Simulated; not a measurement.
# Br2Li2F4H8, a composed functional: a self-consistent calculation at fixed positions

Program: an electronic-structure code (development build), plane waves with its own PAW datasets. The cell is a known structure type with other elements put in, then strained and with its atoms displaced. It was generated, and needn't be a real material.

## Input

Lengths are in Å, energies in eV and positions fractional. Keys for the starting density, mixing and convergence are left out.

```yaml
crystal:
  lattice:
    - [5.511737, 0.000531, -0.005482]
    - [2.75222, 6.076951, -0.005301]
    - [0.916416, 2.830646, 5.956975]
  atoms:
    - { symbol: Br, position: [0.260545, 0.131765, 0.242185] }
    - { symbol: Br, position: [0.76565, 0.850742, 0.76346] }
    - { symbol: Li, position: [0.290418, 0.393066, 0.488263] }
    - { symbol: Li, position: [0.689051, 0.645652, 0.496647] }
    - { symbol: F, position: [0.99422, 0.718323, 0.299726] }
    - { symbol: F, position: [0.019569, 0.280357, 0.711114] }
    - { symbol: F, position: [0.588459, 0.485772, 0.282729] }
    - { symbol: F, position: [0.371775, 0.522839, 0.694439] }
    - { symbol: H, position: [0.984517, 0.855143, 0.316464] }
    - { symbol: H, position: [0.015424, 0.136184, 0.70031] }
    - { symbol: H, position: [0.800737, 0.359358, 0.318216] }
    - { symbol: H, position: [0.174888, 0.640584, 0.708254] }
    - { symbol: H, position: [0.57379, 0.625022, 0.147467] }
    - { symbol: H, position: [0.427314, 0.36296, 0.863271] }
    - { symbol: H, position: [0.984466, 0.784851, 0.125934] }
    - { symbol: H, position: [0.039783, 0.209872, 0.860424] }
kpoints:
  mp_grid: { grid: [4, 4, 3], shift: [0.5, 0.5, 0.5] }
magnetization:
  spin_polarized: false
scf:
  occupations: { method: fermi_dirac }
  lower_state_search: "off"
hamiltonian:
  pseudopotentials: { kind: paw }
  xc: { exchange: rpw86, correlation: pbe }
basis:
  ecutwfc: 420
```

## Result

- Free energy: -9426.0101 eV per cell, -589.1256 eV per atom (its zero depends on the PAW datasets)
- Energy extrapolated to zero smearing: -9425.9504 eV per cell
- Valence electrons: 56
- k-points at the start of the run: 24
- Spin: not polarised

Electrons near each atom are the smooth valence density's integral over a sphere (radii in Å: Br 1.40, Li 1.40, F 0.96, H 0.66). The spheres may overlap, only waves up to 11 Å⁻¹ are summed, and the values aren't ionic charges.

| Atom | Electrons |
|---|---|
| Br 1 | 6.00 |
| Br 2 | 6.02 |
| Li 3 | 2.87 |
| Li 4 | 2.65 |
| F 5 | 6.93 |
| F 6 | 6.97 |
| F 7 | 6.89 |
| F 8 | 6.82 |
| H 9 | 1.06 |
| H 10 | 0.90 |
| H 11 | 0.73 |
| H 12 | 0.78 |
| H 13 | 1.06 |
| H 14 | 0.70 |
| H 15 | 0.83 |
| H 16 | 1.26 |

Long-wave Fourier components of the smooth valence density, as its integral over the cell times exp(-iG·r), in electrons:

| h k l | d, Å | Re | Im |
|---|---|---|---|
| 0 0 1 | 5.959 | -10.1 | -0.33 |
| 0 1 0 | 5.490 | -12.1 | 1.04 |
| 0 1 1 | 5.335 | 11.5 | -0.67 |
| 1 0 0 | 5.013 | 3.68 | -1.90 |
| 1 1 0 | 4.758 | -0.45 | 1.62 |
| 1 1 1 | 4.477 | -1.71 | -1.96 |
| 1 0 -1 | 3.947 | -1.27 | -1.04 |
| 1 0 1 | 3.733 | 1.50 | 2.79 |
| 0 1 -1 | 3.380 | 1.18 | -0.91 |
| 0 1 2 | 3.272 | 0.85 | 1.30 |
| 1 2 1 | 3.254 | 4.75 | 1.88 |
| 1 1 -1 | 3.249 | -0.64 | 0.27 |
| 1 -1 -1 | 3.163 | 19.4 | -0.97 |
| 1 -1 0 | 3.134 | 15.3 | 0.91 |

This state isn't known to be the ground state.
